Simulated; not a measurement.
# Ge4Lu3Pd4, r2SCAN: a self-consistent calculation at fixed positions

Program: an electronic-structure code (development build), plane waves with its own PAW datasets. The cell is a known structure type with other elements put in, then strained and with its atoms displaced. It was generated, and needn't be a real material.

## Input

Lengths are in Å, energies in eV and positions fractional. Keys for the starting density, mixing and convergence are left out.

```yaml
crystal:
  lattice:
    - [0.078798, 6.845167, 0.058221]
    - [4.040332, 0.046593, 0.086975]
    - [1.914057, 3.388286, -6.776891]
  atoms:
    - { symbol: Ge, position: [0.224729, 0.215362, 0.570127] }
    - { symbol: Ge, position: [0.771866, 0.777272, 0.431246] }
    - { symbol: Lu, position: [0.388466, 0.89346, 0.241215] }
    - { symbol: Lu, position: [0.615825, 0.131297, 0.752646] }
    - { symbol: Ge, position: [0.683613, 0.503528, 1.3e-05] }
    - { symbol: Ge, position: [0.317423, 0.479561, 0.004795] }
    - { symbol: Pd, position: [0.375985, 0.688763, 0.650579] }
    - { symbol: Pd, position: [0.974454, 0.666069, 0.653633] }
    - { symbol: Pd, position: [0.617405, 0.331845, 0.331295] }
    - { symbol: Pd, position: [0.03376, 0.343427, 0.345359] }
    - { symbol: Lu, position: [0.003661, 0.997057, 0.000851] }
kpoints:
  mp_grid: { grid: [3, 5, 3], shift: [0.5, 0.0, 0.0] }
magnetization:
  spin_polarized: false
scf:
  occupations: { method: fermi_dirac }
  lower_state_search: "off"
hamiltonian:
  pseudopotentials: { kind: paw }
  xc: r2scan
basis:
  ecutwfc: 500
```

## Result

- Free energy: -89395.0552 eV per cell, -8126.8232 eV per atom (its zero depends on the PAW datasets)
- Energy extrapolated to zero smearing: -89394.9733 eV per cell
- Valence electrons: 203
- k-points at the start of the run: 23
- Spin: not polarised

Electrons near each atom are the smooth valence density's integral over a sphere (radii in Å: Ge 1.40, Lu 1.40, Pd 1.40). The spheres may overlap, only waves up to 11 Å⁻¹ are summed, and the values aren't ionic charges.

| Atom | Electrons |
|---|---|
| Ge 1 | 13.38 |
| Ge 2 | 13.29 |
| Lu 3 | 23.00 |
| Lu 4 | 22.95 |
| Ge 5 | 13.42 |
| Ge 6 | 13.37 |
| Pd 7 | 17.66 |
| Pd 8 | 17.56 |
| Pd 9 | 17.68 |
| Pd 10 | 17.54 |
| Lu 11 | 22.77 |

Long-wave Fourier components of the smooth valence density, as its integral over the cell times exp(-iG·r), in electrons:

| h k l | d, Å | Re | Im |
|---|---|---|---|
| 0 0 1 | 6.844 | -9.38 | -1.46 |
| 1 0 0 | 6.161 | -9.84 | -1.29 |
| 1 0 1 | 6.082 | -3.42 | 2.37 |
| 0 1 0 | 3.917 | 3.82 | -1.72 |
| 0 1 1 | 3.828 | 4.77 | -1.71 |
| 1 0 -1 | 3.825 | 6.74 | -0.94 |
| 1 0 2 | 3.768 | 9.21 | -0.73 |
| 1 1 1 | 3.512 | -1.21 | 3.63 |
| 1 -1 0 | 3.443 | -4.82 | -4.68 |
| 0 0 2 | 3.422 | -4.21 | -3.64 |
| 2 0 1 | 3.422 | 18.5 | -1.76 |
| 1 1 0 | 3.183 | 8.04 | -0.11 |
| 1 -1 1 | 3.111 | 17.7 | -3.26 |
| 0 1 -1 | 3.089 | 10.9 | -2.72 |

This state isn't known to be the ground state.
